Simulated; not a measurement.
# La2Fe2Ge6, PBE: a self-consistent calculation at fixed positions

Program: an electronic-structure code (development build), plane waves with its own PAW datasets. The cell is strained, with displaced atoms. It was generated, and needn't be a real material.

## Input

Lengths are in Å, energies in eV and positions fractional. Keys for the starting density, mixing and convergence are left out.

```yaml
crystal:
  lattice:
    - [-2.257438, 6.749449, 5.140767]
    - [4.484952, -0.009147, -0.001088]
    - [2.239145, 2.228152, -5.120322]
  atoms:
    - { symbol: La, position: [0.024695, 0.996831, 0.006322] }
    - { symbol: La, position: [0.484248, 0.929903, 0.512424] }
    - { symbol: Fe, position: [0.319804, 0.654938, 0.011122] }
    - { symbol: Fe, position: [0.822772, 0.699223, 0.502157] }
    - { symbol: Ge, position: [0.206271, 0.425856, 0.363289] }
    - { symbol: Ge, position: [0.713658, 0.41183, 0.884429] }
    - { symbol: Ge, position: [0.341446, 0.257301, 0.839208] }
    - { symbol: Ge, position: [0.87312, 0.244431, 0.380738] }
    - { symbol: Ge, position: [0.126933, 0.815191, 0.572129] }
    - { symbol: Ge, position: [0.623791, 0.708631, 0.117659] }
kpoints:
  mp_grid: { grid: [3, 5, 4], shift: [0.5, 0.5, 0.5] }
magnetization:
  spin_polarized: false
scf:
  occupations: { method: fermi_dirac }
  lower_state_search: "off"
hamiltonian:
  pseudopotentials: { kind: paw }
  xc: pbe
basis:
  ecutwfc: 420
```

## Result

- Free energy: -47234.8772 eV per cell, -4723.4877 eV per atom (its zero depends on the PAW datasets)
- Energy extrapolated to zero smearing: -47234.7633 eV per cell
- Valence electrons: 138
- k-points at the start of the run: 30
- Spin: not polarised

Electrons near each atom are the smooth valence density's integral over a sphere (radii in Å: La 1.40, Fe 1.40, Ge 1.40). The spheres may overlap, only waves up to 11 Å⁻¹ are summed, and the values aren't ionic charges.

| Atom | Electrons |
|---|---|
| La 1 | 8.21 |
| La 2 | 8.20 |
| Fe 3 | 15.78 |
| Fe 4 | 15.86 |
| Ge 5 | 13.14 |
| Ge 6 | 12.88 |
| Ge 7 | 13.02 |
| Ge 8 | 12.99 |
| Ge 9 | 13.01 |
| Ge 10 | 12.91 |

Long-wave Fourier components of the smooth valence density, as its integral over the cell times exp(-iG·r), in electrons:

| h k l | d, Å | Re | Im |
|---|---|---|---|
| 1 0 0 | 8.237 | 2.63 | -4.18 |
| 0 0 1 | 5.425 | -3.25 | -2.51 |
| 1 0 -1 | 5.125 | -31.5 | -0.75 |
| 2 0 0 | 4.119 | -29.5 | 8.33 |
| 1 -1 -1 | 4.109 | -21.7 | 6.05 |
| 0 1 0 | 4.108 | -18.2 | 14.2 |
| 1 0 1 | 4.105 | -19.4 | -12.9 |
| 1 -1 0 | 3.942 | 8.76 | 1.27 |
| 0 1 1 | 3.930 | -4.76 | 0.87 |
| 2 0 -1 | 3.736 | 0.75 | -1.38 |
| 2 -1 -1 | 3.468 | -3.49 | -2.20 |
| 1 1 0 | 3.458 | 4.75 | -5.51 |
| 2 -1 0 | 3.179 | 13.3 | -3.28 |
| 1 1 1 | 3.166 | 12.9 | -6.02 |

This state isn't known to be the ground state.
